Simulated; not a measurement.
# O2Bi2F2CaLi, r2SCAN: a self-consistent calculation at fixed positions

Program: an electronic-structure code (development build), plane waves with its own PAW datasets. The cell is a crystal's, with a point defect. It was generated, and needn't be a real material.

## Input

Lengths are in Å, energies in eV and positions fractional. Keys for the starting density, mixing and convergence are left out.

```yaml
crystal:
  lattice:
    - [2.537373, 2.570067, -0.01592]
    - [2.544269, -2.576964, -0.059834]
    - [0.192071, -0.111341, -12.911155]
  atoms:
    - { symbol: O, position: [0.257104, 0.24296, 0.997291] }
    - { symbol: O, position: [0.742452, 0.749077, 0.997428] }
    - { symbol: Bi, position: [0.250516, 0.746493, 0.904235] }
    - { symbol: Bi, position: [0.749025, 0.248752, 0.096562] }
    - { symbol: F, position: [0.24891, 0.236388, 0.501536] }
    - { symbol: F, position: [0.76449, 0.766231, 0.498391] }
    - { symbol: Ca, position: [0.253153, 0.748269, 0.59641] }
    - { symbol: Li, position: [0.750002, 0.244706, 0.400395] }
kpoints:
  mp_grid: { grid: [5, 5, 2], shift: [0.5, 0.5, 0.0] }
magnetization:
  spin_polarized: false
scf:
  occupations: { method: fermi_dirac }
  lower_state_search: "off"
hamiltonian:
  pseudopotentials: { kind: paw }
  xc: r2scan
total_charge: 1
basis:
  ecutwfc: 500
```

## Result

- Free energy: -29614.1940 eV per cell, -3701.7743 eV per atom (its zero depends on the PAW datasets)
- Energy extrapolated to zero smearing: -29614.1204 eV per cell
- Valence electrons: 68
- k-points at the start of the run: 26
- Spin: not polarised

Electrons near each atom are the smooth valence density's integral over a sphere (radii in Å: O 0.95, Bi 1.40, F 0.96, Ca 1.40, Li 1.40). The spheres may overlap, only waves up to 11 Å⁻¹ are summed, and the values aren't ionic charges.

| Atom | Electrons |
|---|---|
| O 1 | 5.80 |
| O 2 | 5.80 |
| Bi 3 | 12.86 |
| Bi 4 | 12.78 |
| F 5 | 6.76 |
| F 6 | 6.75 |
| Ca 7 | 8.58 |
| Li 8 | 2.45 |

Long-wave Fourier components of the smooth valence density, as its integral over the cell times exp(-iG·r), in electrons:

| h k l | d, Å | Re | Im |
|---|---|---|---|
| 0 0 1 | 12.905 | 11.4 | 3.90 |
| 0 0 2 | 6.453 | 37.6 | -5.14 |
| 0 0 3 | 4.302 | -5.46 | 5.31 |
| 0 1 0 | 3.619 | 1.19 | 4.51 |
| 1 0 0 | 3.611 | -0.08 | -4.53 |
| 0 1 1 | 3.516 | -15.9 | -3.80 |
| 1 0 1 | 3.486 | 14.1 | 3.51 |
| 1 0 -1 | 3.469 | -16.0 | 3.64 |
| 0 1 -1 | 3.455 | 13.7 | -3.29 |
| 0 0 4 | 3.226 | 2.32 | -2.04 |
| 0 1 2 | 3.203 | -7.41 | 1.45 |
| 1 0 2 | 3.164 | 8.13 | -1.43 |
| 1 0 -2 | 3.139 | -7.93 | -1.68 |
| 0 1 -2 | 3.113 | 9.55 | 1.60 |

This state isn't known to be the ground state.
